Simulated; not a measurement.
# VPt3, r2SCAN: a self-consistent calculation at fixed positions

Program: an electronic-structure code (development build), plane waves with its own PAW datasets. The cell matches entry 2311011 of the Crystallography Open Database, at 0.975 times its volume per atom.

## Input

Lengths are in Å, energies in eV and positions fractional. Keys for the starting density, mixing and convergence are left out.

```yaml
crystal:
  lattice:
    - [-1.91452033, 1.91452033, 3.87961851]
    - [1.91452033, -1.91452033, 3.87961851]
    - [1.91452033, 1.91452033, -3.87961851]
  atoms:
    - { symbol: V, position: [0.0, 0.0, 0.0] }
    - { symbol: Pt, position: [0.5, 0.5, 0.0] }
    - { symbol: Pt, position: [0.75, 0.25, 0.5] }
    - { symbol: Pt, position: [0.25, 0.75, 0.5] }
kpoints:
  mp_grid: { grid: [5, 5, 7], shift: [0.0, 0.0, 0.0] }
magnetization:
  spin_polarized: false
scf:
  occupations: { method: gaussian, width: 0.0406 }
  lower_state_search: "off"
hamiltonian:
  pseudopotentials: { kind: paw }
  xc: r2scan
basis:
  ecutwfc: 500
```

## Result

- Free energy: -40529.3408 eV per cell, -10132.3352 eV per atom (its zero depends on the PAW datasets)
- Energy extrapolated to zero smearing: -40529.3391 eV per cell
- Valence electrons: 67
- k-points at the start of the run: 54
- Spin: not polarised

Electrons near each atom are the smooth valence density's integral over a sphere (radii in Å: V 1.40, Pt 1.40). The spheres may overlap, only waves up to 11 Å⁻¹ are summed, and the values aren't ionic charges.

| Atom | Electrons |
|---|---|
| V 1 | 12.29 |
| Pt 2 | 17.30 |
| Pt 3 | 17.28 |
| Pt 4 | 17.28 |

Long-wave Fourier components of the smooth valence density, as its integral over the cell times exp(-iG·r), in electrons:

| h k l | d, Å | Re | Im |
|---|---|---|---|
| 1 1 -1 | 3.880 | -3.42 | 0.00 |
| 0 1 0 | 3.434 | -3.10 | 0.00 |
| 0 1 -1 | 3.434 | -3.10 | 0.00 |
| 1 0 0 | 3.434 | -3.10 | 0.00 |
| 1 0 -1 | 3.434 | -3.10 | 0.00 |
| 0 0 1 | 2.708 | -2.17 | 0.00 |
| 1 -1 0 | 2.708 | -2.16 | 0.00 |
| 2 0 -1 | 2.220 | 29.0 | 0.00 |
| 0 2 -1 | 2.220 | 29.0 | 0.00 |
| 1 1 0 | 2.220 | 29.0 | 0.00 |
| 1 1 -2 | 2.220 | 29.0 | 0.00 |
| 1 2 -2 | 2.143 | -1.11 | 0.00 |
| 1 2 -1 | 2.143 | -1.11 | 0.00 |
| 2 1 -2 | 2.143 | -1.11 | 0.00 |

This state isn't known to be the ground state.
